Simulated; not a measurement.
# O3PbTi, PBE: a self-consistent calculation at fixed positions

Program: an electronic-structure code (development build), plane waves with its own PAW datasets. The cell is strained, with displaced atoms. It was generated, and needn't be a real material.

## Input

Lengths are in Å, energies in eV and positions fractional. Keys for the starting density, mixing and convergence are left out.

```yaml
crystal:
  lattice:
    - [4.07388593, -0.07448296, 0.04800577]
    - [-0.07448296, 3.91507998, -0.00226822]
    - [0.05084512, -0.00240238, 4.28765105]
  atoms:
    - { symbol: O, position: [0.48180484, 0.99841096, 0.61674205] }
    - { symbol: O, position: [0.99032736, 0.50410248, 0.61854637] }
    - { symbol: O, position: [0.51137866, 0.49498398, 0.1139337] }
    - { symbol: Pb, position: [0.98957863, 0.98875922, 0.00348749] }
    - { symbol: Ti, position: [0.50517219, 0.50231221, 0.54956664] }
kpoints:
  mp_grid: { grid: [5, 5, 4], shift: [0.5, 0.5, 0.5] }
magnetization:
  spin_polarized: false
scf:
  occupations: { method: fermi_dirac, width: 0.0432 }
  lower_state_search: "off"
hamiltonian:
  pseudopotentials: { kind: paw }
  xc: pbe
basis:
  ecutwfc: 420
```

## Result

- Free energy: -16112.2934 eV per cell, -3222.4587 eV per atom (its zero depends on the PAW datasets)
- Energy extrapolated to zero smearing: -16112.2934 eV per cell
- Valence electrons: 44
- k-points at the start of the run: 50
- Spin: not polarised

Electrons near each atom are the smooth valence density's integral over a sphere (radii in Å: O 0.95, Pb 1.40, Ti 1.40). The spheres may overlap, only waves up to 11 Å⁻¹ are summed, and the values aren't ionic charges.

| Atom | Electrons |
|---|---|
| O 1 | 5.68 |
| O 2 | 5.64 |
| O 3 | 5.62 |
| Pb 4 | 11.78 |
| Ti 5 | 11.57 |

Long-wave Fourier components of the smooth valence density, as the integral over the cell of the density times exp(-iG·r), in electrons:

| h k l | d, Å | Re | Im |
|---|---|---|---|
| 0 0 1 | 4.287 | -2.48 | 6.10 |
| 1 0 0 | 4.071 | -4.32 | 1.01 |
| 0 1 0 | 3.913 | -4.35 | 0.80 |
| 1 0 1 | 2.987 | 11.1 | 1.33 |
| 1 0 -1 | 2.918 | 10.3 | 0.02 |
| 0 1 -1 | 2.891 | 10.6 | -0.38 |
| 0 1 1 | 2.889 | 10.2 | 0.74 |
| 1 -1 0 | 2.875 | 9.63 | -1.45 |
| 1 1 0 | 2.770 | 9.23 | -0.26 |
| 1 -1 1 | 2.407 | 8.78 | -5.57 |
| 1 -1 -1 | 2.369 | 8.06 | 6.11 |
| 1 1 1 | 2.343 | 8.57 | -4.40 |
| 1 1 -1 | 2.310 | 7.60 | 6.95 |
| 0 0 2 | 2.143 | 10.1 | -13.1 |

This state isn't known to be the ground state.
